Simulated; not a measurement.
# Y2Se6P2, PBE: a self-consistent calculation at fixed positions

Program: an electronic-structure code (development build), plane waves with its own PAW datasets. The cell is a known structure type with other elements put in, at an estimated volume. It was generated, and needn't be a real material.

## Input

Lengths are in Å, energies in eV and positions fractional. Keys for the starting density, mixing and convergence are left out.

```yaml
crystal:
  lattice:
    - [6.693266, 0.0, 0.0]
    - [-3.346633, 5.796542, 0.0]
    - [0.0, -3.864358, 7.035381]
  atoms:
    - { symbol: "Y", position: [0.16788, 0.33576, 0.50364] }
    - { symbol: "Y", position: [0.83212, 0.66424, 0.49636] }
    - { symbol: Se, position: [0.41104, 0.15724, 0.24522] }
    - { symbol: Se, position: [0.08798, 0.49902, 0.24522] }
    - { symbol: Se, position: [0.7462, 0.83418, 0.24522] }
    - { symbol: Se, position: [0.58896, 0.84276, 0.75478] }
    - { symbol: Se, position: [0.91202, 0.50098, 0.75478] }
    - { symbol: Se, position: [0.2538, 0.16582, 0.75478] }
    - { symbol: P, position: [0.44516, 0.89032, 0.33548] }
    - { symbol: P, position: [0.55484, 0.10968, 0.66452] }
kpoints:
  mp_grid: { grid: [3, 4, 3], shift: [0.0, 0.5, 0.5] }
magnetization:
  spin_polarized: false
scf:
  occupations: { method: gaussian, width: 0.0411 }
  lower_state_search: "off"
hamiltonian:
  pseudopotentials: { kind: paw }
  xc: pbe
basis:
  ecutwfc: 420
```

## Result

- Free energy: -42031.6682 eV per cell, -4203.1668 eV per atom (its zero depends on the PAW datasets)
- Energy extrapolated to zero smearing: -42031.6679 eV per cell
- Valence electrons: 128
- k-points at the start of the run: 18
- Spin: not polarised

Electrons near each atom are the smooth valence density's integral over a sphere (radii in Å: Y 1.40, Se 1.40, P 1.39). The spheres may overlap, only waves up to 11 Å⁻¹ are summed, and the values aren't ionic charges.

| Atom | Electrons |
|---|---|
| Y 1 | 8.85 |
| Y 2 | 8.85 |
| Se 3 | 15.05 |
| Se 4 | 15.05 |
| Se 5 | 15.05 |
| Se 6 | 15.05 |
| Se 7 | 15.05 |
| Se 8 | 15.05 |
| P 9 | 4.74 |
| P 10 | 4.74 |

Long-wave Fourier components of the smooth valence density, as its integral over the cell times exp(-iG·r), in electrons:

| h k l | d, Å | Re | Im |
|---|---|---|---|
| 0 0 1 | 7.035 | -19.9 | 0.00 |
| 1 0 0 | 5.590 | 0.99 | 0.00 |
| 0 1 -1 | 5.590 | 1.00 | 0.00 |
| 1 -1 0 | 5.590 | 1.00 | 0.00 |
| 0 1 0 | 5.081 | -1.56 | 0.00 |
| 1 0 -1 | 5.081 | -1.55 | 0.00 |
| 1 -1 1 | 5.081 | -1.56 | 0.00 |
| 0 1 -2 | 3.902 | -6.80 | 0.00 |
| 1 0 1 | 3.902 | -6.80 | 0.00 |
| 1 -1 -1 | 3.902 | -6.80 | 0.00 |
| 0 0 2 | 3.518 | -61.1 | 0.00 |
| 0 1 1 | 3.412 | 7.56 | 0.00 |
| 1 0 -2 | 3.412 | 7.56 | 0.00 |
| 1 -1 2 | 3.412 | 7.56 | 0.00 |

This state isn't known to be the ground state.
